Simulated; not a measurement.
# CH3, r2SCAN: a self-consistent calculation at fixed positions

Program: an electronic-structure code (development build), plane waves with its own PAW datasets. The system is an isolated atom, molecule or cluster in a periodic box.

## Input

Lengths are in Å, energies in eV and positions fractional. Keys for the starting density, mixing and convergence are left out.

```yaml
crystal:
  lattice:
    - [8.681993, 0.0, 0.0]
    - [0.0, 9.058284, 0.0]
    - [0.0, 0.0, 9.60232]
  atoms:
    - { symbol: C, position: [0.45868273, 0.462256109, 0.491129336], spin: 1.0 }
    - { symbol: H, position: [0.530452857, 0.421233941, 0.414454245] }
    - { symbol: H, position: [0.447233516, 0.578766059, 0.474731502] }
    - { symbol: H, position: [0.552766484, 0.459823692, 0.585545755] }
kpoints:
  mp_grid: { grid: [1, 1, 1], shift: [0.0, 0.0, 0.0] }
magnetization:
  spin_polarized: true
scf:
  occupations: { method: fermi_dirac, width: 0.0274 }
hamiltonian:
  pseudopotentials: { kind: paw }
  xc: r2scan
basis:
  ecutwfc: 500
```

## Result

- Free energy: -297.3974 eV per cell, -74.3493 eV per atom (its zero depends on the PAW datasets)
- Energy extrapolated to zero smearing: -297.3974 eV per cell
- Valence electrons: 7
- k-points at the start of the run: 1
- Spin: collinear
- Total spin moment of the cell: about 1.0 μB

Electrons near each atom are the smooth valence density's integral over a sphere (radii in Å: C 1.06, H 0.66). The spheres may overlap, only waves up to 11 Å⁻¹ are summed, and the values aren't ionic charges. The spin moments are the program's own, from other spheres that don't overlap.

| Atom | Electrons | Spin moment, μB |
|---|---|---|
| C 1 | 4.13 | 0.16 |
| H 2 | 0.95 | 0.00 |
| H 3 | 0.89 | 0.00 |
| H 4 | 0.74 | 0.00 |

Long-wave Fourier components of the smooth valence density, as its integral over the cell times exp(-iG·r), in electrons:

| h k l | d, Å | Re | Im |
|---|---|---|---|
| 0 0 1 | 9.602 | -6.37 | -0.34 |
| 0 1 0 | 9.058 | -6.26 | -1.16 |
| 1 0 0 | 8.682 | -6.33 | -0.85 |
| 0 1 1 | 6.589 | 5.63 | 1.28 |
| 0 1 -1 | 6.589 | 5.78 | 0.74 |
| 1 0 1 | 6.440 | 5.61 | 1.16 |
| 1 0 -1 | 6.440 | 5.92 | 0.52 |
| 1 1 0 | 6.268 | 5.71 | 1.82 |
| 1 -1 0 | 6.268 | 5.61 | -0.30 |
| 1 1 1 | 5.249 | -4.98 | -1.94 |
| 1 1 -1 | 5.249 | -5.43 | -1.41 |
| 1 -1 1 | 5.249 | -5.06 | -0.08 |
| 1 -1 -1 | 5.249 | -5.20 | 0.42 |
| 0 0 2 | 4.801 | 4.80 | 0.59 |

This state isn't known to be the ground state.
